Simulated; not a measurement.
# CrCaF5, r2SCAN: a self-consistent calculation at fixed positions

Program: an electronic-structure code (development build), plane waves with its own PAW datasets. The cell is a crystal's, with a point defect. It was generated, and needn't be a real material.

## Input

Lengths are in Å, energies in eV and positions fractional. Keys for the starting density, mixing and convergence are left out.

```yaml
crystal:
  lattice:
    - [2.584428, 4.571298, 0.008873]
    - [-2.71364, 4.645898, 0.017846]
    - [0.035137, -3.05876, 4.711634]
  atoms:
    - { symbol: Cr, position: [0.004473, 0.997878, 0.004856] }
    - { symbol: Ca, position: [0.485755, 0.51007, 0.494855] }
    - { symbol: F, position: [0.215963, 0.633084, 0.769477] }
    - { symbol: F, position: [0.927445, 0.209723, 0.774595] }
    - { symbol: F, position: [0.626864, 0.934634, 0.778607] }
    - { symbol: F, position: [0.784179, 0.365867, 0.223867] }
    - { symbol: F, position: [0.372795, 0.084448, 0.22763] }
kpoints:
  mp_grid: { grid: [4, 4, 4], shift: [0.0, 0.5, 0.0] }
magnetization:
  spin_polarized: false
scf:
  occupations: { method: fermi_dirac }
  lower_state_search: "off"
hamiltonian:
  pseudopotentials: { kind: paw }
  xc: r2scan
basis:
  ecutwfc: 500
```

## Result

- Free energy: -9258.8160 eV per cell, -1322.6880 eV per atom (its zero depends on the PAW datasets)
- Energy extrapolated to zero smearing: -9258.6432 eV per cell
- Valence electrons: 59
- k-points at the start of the run: 32
- Spin: not polarised

Electrons near each atom are the smooth valence density's integral over a sphere (radii in Å: Cr 1.40, Ca 1.40, F 0.96). The spheres may overlap, only waves up to 11 Å⁻¹ are summed, and the values aren't ionic charges.

| Atom | Electrons |
|---|---|
| Cr 1 | 14.16 |
| Ca 2 | 8.40 |
| F 3 | 6.75 |
| F 4 | 6.73 |
| F 5 | 6.73 |
| F 6 | 6.75 |
| F 7 | 6.74 |

Long-wave Fourier components of the smooth valence density, as its integral over the cell times exp(-iG·r), in electrons:

| h k l | d, Å | Re | Im |
|---|---|---|---|
| 0 0 1 | 4.721 | 8.87 | 5.98 |
| 0 1 0 | 4.424 | 8.37 | -6.45 |
| 1 1 -1 | 4.374 | 13.3 | -5.02 |
| 1 0 0 | 4.321 | 3.37 | 1.93 |
| 0 1 -1 | 3.876 | 26.7 | -3.06 |
| 1 1 0 | 3.872 | 16.5 | -4.03 |
| 1 0 -1 | 3.820 | 16.2 | -4.33 |
| 0 1 1 | 2.824 | 7.27 | 0.26 |
| 1 1 -2 | 2.800 | 16.7 | 2.97 |
| 1 0 1 | 2.791 | 14.4 | 5.64 |
| 1 2 -1 | 2.690 | 3.48 | 2.52 |
| 1 -1 0 | 2.648 | 0.58 | 5.36 |
| 2 1 -1 | 2.625 | 1.10 | -4.32 |
| 1 1 1 | 2.419 | -4.01 | 2.10 |

This state isn't known to be the ground state.
